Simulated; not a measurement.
# F6PdK2, a composed functional: a self-consistent calculation at fixed positions

Program: an electronic-structure code (development build), plane waves with its own PAW datasets. The cell is disordered. It was generated, and needn't be a real material.

## Input

Lengths are in Å, energies in eV and positions fractional. Keys for the starting density, mixing and convergence are left out.

```yaml
crystal:
  lattice:
    - [5.395657, -0.114544, 0.503399]
    - [0.042771, 5.095593, -0.432311]
    - [-0.594997, -0.687328, 4.922069]
  atoms:
    - { symbol: F, position: [0.879034, 0.752403, 0.904882] }
    - { symbol: F, position: [0.194728, 0.334497, 0.895758] }
    - { symbol: F, position: [0.358928, 0.245513, 0.261491] }
    - { symbol: F, position: [0.35125, 0.230587, 0.594619] }
    - { symbol: F, position: [0.977027, 0.20422, 0.065232] }
    - { symbol: F, position: [0.086185, 0.544699, 0.19199] }
    - { symbol: Pd, position: [0.663686, 0.549042, 0.17764] }
    - { symbol: K, position: [0.828099, 0.149217, 0.545828] }
    - { symbol: K, position: [0.324665, 0.754227, 0.70589] }
kpoints:
  mp_grid: { grid: [4, 4, 4], shift: [0.5, 0.0, 0.5] }
magnetization:
  spin_polarized: false
scf:
  occupations: { method: fermi_dirac }
  lower_state_search: "off"
hamiltonian:
  pseudopotentials: { kind: paw }
  xc: { exchange: { pbe: 0.48, slater: 0.52 }, correlation: pbe }
basis:
  ecutwfc: 420
```

## Result

- Free energy: -14654.4792 eV per cell, -1628.2755 eV per atom (its zero depends on the PAW datasets)
- Energy extrapolated to zero smearing: -14654.3255 eV per cell
- Valence electrons: 78
- k-points at the start of the run: 32
- Spin: not polarised

Electrons near each atom are the smooth valence density's integral over a sphere (radii in Å: F 0.96, Pd 1.40, K 1.40). The spheres may overlap, only waves up to 11 Å⁻¹ are summed, and the values aren't ionic charges.

| Atom | Electrons |
|---|---|
| F 1 | 6.58 |
| F 2 | 6.59 |
| F 3 | 6.57 |
| F 4 | 6.59 |
| F 5 | 6.59 |
| F 6 | 6.59 |
| Pd 7 | 16.86 |
| K 8 | 7.85 |
| K 9 | 7.85 |

Long-wave Fourier components of the smooth valence density, as its integral over the cell times exp(-iG·r), in electrons:

| h k l | d, Å | Re | Im |
|---|---|---|---|
| 1 0 0 | 5.417 | 3.20 | -1.01 |
| 0 1 0 | 4.986 | -16.5 | -10.1 |
| 0 0 1 | 4.880 | 10.9 | -8.71 |
| 0 1 -1 | 3.953 | -8.13 | -9.53 |
| 1 -1 0 | 3.718 | 13.9 | -1.24 |
| 1 0 -1 | 3.680 | 0.15 | 1.73 |
| 1 1 0 | 3.621 | -6.96 | -3.80 |
| 1 0 1 | 3.574 | 20.6 | 7.10 |
| 1 1 -1 | 3.197 | 0.37 | -8.90 |
| 1 -1 1 | 3.189 | -0.28 | -6.13 |
| 0 1 1 | 3.155 | -15.1 | 19.9 |
| 1 -1 -1 | 2.770 | 15.8 | 5.85 |
| 2 0 0 | 2.708 | -9.12 | 6.68 |
| 1 1 1 | 2.685 | -13.0 | -4.00 |

This state isn't known to be the ground state.
